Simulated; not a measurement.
# SnCs2Cl6Na, PBE: a self-consistent calculation at fixed positions

Program: an electronic-structure code (development build), plane waves with its own PAW datasets. The cell is a known structure type with other elements put in, at an estimated volume. It was generated, and needn't be a real material.

## Input

Lengths are in Å, energies in eV and positions fractional. Keys for the starting density, mixing and convergence are left out.

```yaml
crystal:
  lattice:
    - [0.0, 5.244817, 5.244817]
    - [5.244817, 0.0, 5.244817]
    - [5.244817, 5.244817, 0.0]
  atoms:
    - { symbol: Sn, position: [0.5, 0.5, 0.5] }
    - { symbol: Cs, position: [0.25, 0.25, 0.25] }
    - { symbol: Cs, position: [0.75, 0.75, 0.75] }
    - { symbol: Cl, position: [0.73859, 0.26141, 0.26141] }
    - { symbol: Cl, position: [0.26141, 0.73859, 0.26141] }
    - { symbol: Cl, position: [0.26141, 0.73859, 0.73859] }
    - { symbol: Cl, position: [0.73859, 0.26141, 0.73859] }
    - { symbol: Cl, position: [0.26141, 0.26141, 0.73859] }
    - { symbol: Cl, position: [0.73859, 0.73859, 0.26141] }
    - { symbol: Na, position: [0.0, 0.0, 0.0] }
kpoints:
  mp_grid: { grid: [3, 3, 3], shift: [0.0, 0.0, 0.0] }
magnetization:
  spin_polarized: false
scf:
  occupations: { method: methfessel_paxton, width: 0.0574 }
  lower_state_search: "off"
hamiltonian:
  pseudopotentials: { kind: paw }
  xc: pbe
total_charge: -2
basis:
  ecutwfc: 420
```

## Result

- Free energy: -25329.6996 eV per cell, -2532.9700 eV per atom (its zero depends on the PAW datasets)
- Energy extrapolated to zero smearing: -25329.6996 eV per cell
- Valence electrons: 85
- k-points at the start of the run: 4
- Spin: not polarised

Electrons near each atom are the smooth valence density's integral over a sphere (radii in Å: Sn 1.40, Cs 1.40, Cl 1.28, Na 1.40). The spheres may overlap, only waves up to 11 Å⁻¹ are summed, and the values aren't ionic charges.

| Atom | Electrons |
|---|---|
| Sn 1 | 12.58 |
| Cs 2 | 6.73 |
| Cs 3 | 6.73 |
| Cl 4 | 6.32 |
| Cl 5 | 6.32 |
| Cl 6 | 6.32 |
| Cl 7 | 6.32 |
| Cl 8 | 6.32 |
| Cl 9 | 6.32 |
| Na 10 | 8.41 |

Long-wave Fourier components of the smooth valence density, as its integral over the cell times exp(-iG·r), in electrons:

| h k l | d, Å | Re | Im |
|---|---|---|---|
| 0 0 1 | 6.056 | -6.33 | 0.00 |
| 0 1 0 | 6.056 | -6.33 | 0.00 |
| 1 0 0 | 6.056 | -6.33 | 0.00 |
| 1 1 1 | 6.056 | -6.33 | 0.00 |
| 0 1 1 | 5.245 | 18.8 | 0.00 |
| 1 0 1 | 5.245 | 18.8 | 0.00 |
| 1 1 0 | 5.245 | 18.8 | 0.00 |
| 0 1 -1 | 3.709 | 16.3 | 0.00 |
| 1 0 -1 | 3.709 | 16.3 | 0.00 |
| 1 1 2 | 3.709 | 16.3 | 0.00 |
| 1 2 1 | 3.709 | 16.3 | 0.00 |
| 1 -1 0 | 3.709 | 16.3 | 0.00 |
| 2 1 1 | 3.709 | 16.3 | 0.00 |
| 0 1 2 | 3.163 | -1.22 | 0.00 |

This state isn't known to be the ground state.
